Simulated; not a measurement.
# Sr2CuO3, a composed functional: a self-consistent calculation at fixed positions

Program: an electronic-structure code (development build), plane waves with its own PAW datasets. The cell is strained, with displaced atoms. It was generated, and needn't be a real material.

## Input

Lengths are in Å, energies in eV and positions fractional. Keys for the starting density, mixing and convergence are left out.

```yaml
crystal:
  lattice:
    - [-0.088901, 0.042415, 3.414081]
    - [0.059279, -3.950576, -0.047612]
    - [6.513852, 1.857949, -1.845068]
  atoms:
    - { symbol: Sr, position: [0.390686, 0.830902, 0.696388] }
    - { symbol: Sr, position: [0.722803, 0.134203, 0.311889] }
    - { symbol: Cu, position: [0.033634, 0.467469, 0.002957], spin: 1.0 }
    - { symbol: O, position: [0.144229, 0.633634, 0.309328] }
    - { symbol: O, position: [0.846511, 0.341597, 0.660633] }
    - { symbol: O, position: [0.915661, 0.998724, 0.998414] }
kpoints:
  mp_grid: { grid: [6, 5, 3], shift: [0, 0, 0] }
magnetization:
  spin_polarized: true
scf:
  occupations: { method: fermi_dirac }
hamiltonian:
  pseudopotentials: { kind: paw }
  xc:
    exchange: pbe
    correlation: pbe
    exx: [{ coeff: 0.274, omega: 0.479 }, { coeff: 0.055 }]
basis:
  ecutwfc: 420
```

## Result

- Free energy: -15423.5036 eV per cell, -2570.5839 eV per atom (its zero depends on the PAW datasets)
- Energy extrapolated to zero smearing: -15423.5036 eV per cell
- Valence electrons: 57
- k-points at the start of the run: 46
- Spin: collinear
- Total spin moment of the cell: about 1.0 μB

Electrons near each atom are the smooth valence density's integral over a sphere (radii in Å: Sr 1.40, Cu 1.40, O 0.95). The spheres may overlap, only waves up to 11 Å⁻¹ are summed, and the values aren't ionic charges. The spin moments are the program's own, from other spheres that don't overlap.

| Atom | Electrons | Spin moment, μB |
|---|---|---|
| Sr 1 | 8.19 | 0.00 |
| Sr 2 | 8.22 | 0.00 |
| Cu 3 | 18.67 | 0.66 |
| O 4 | 5.68 | 0.12 |
| O 5 | 5.67 | 0.09 |
| O 6 | 5.72 | 0.14 |

Long-wave Fourier components of the smooth valence density, as its integral over the cell times exp(-iG·r), in electrons:

| h k l | d, Å | Re | Im |
|---|---|---|---|
| 0 0 1 | 6.491 | 12.4 | -0.63 |
| 0 1 0 | 3.808 | -9.68 | -2.92 |
| 0 1 -1 | 3.748 | -8.13 | -2.52 |
| 1 0 -1 | 3.340 | 17.2 | 1.40 |
| 1 0 0 | 3.258 | 19.7 | 1.32 |
| 0 0 2 | 3.245 | 6.31 | -1.14 |
| 0 1 1 | 2.959 | -9.53 | -1.79 |
| 0 1 -2 | 2.876 | -8.95 | -5.85 |
| 1 0 -2 | 2.746 | 16.5 | -1.32 |
| 1 0 1 | 2.615 | 15.8 | -4.79 |
| 1 -1 0 | 2.611 | -24.0 | 11.4 |
| 1 1 -1 | 2.551 | -25.2 | 3.42 |
| 1 -1 -1 | 2.472 | -3.54 | 5.70 |
| 1 1 -2 | 2.390 | -3.01 | 0.74 |

This state isn't known to be the ground state.
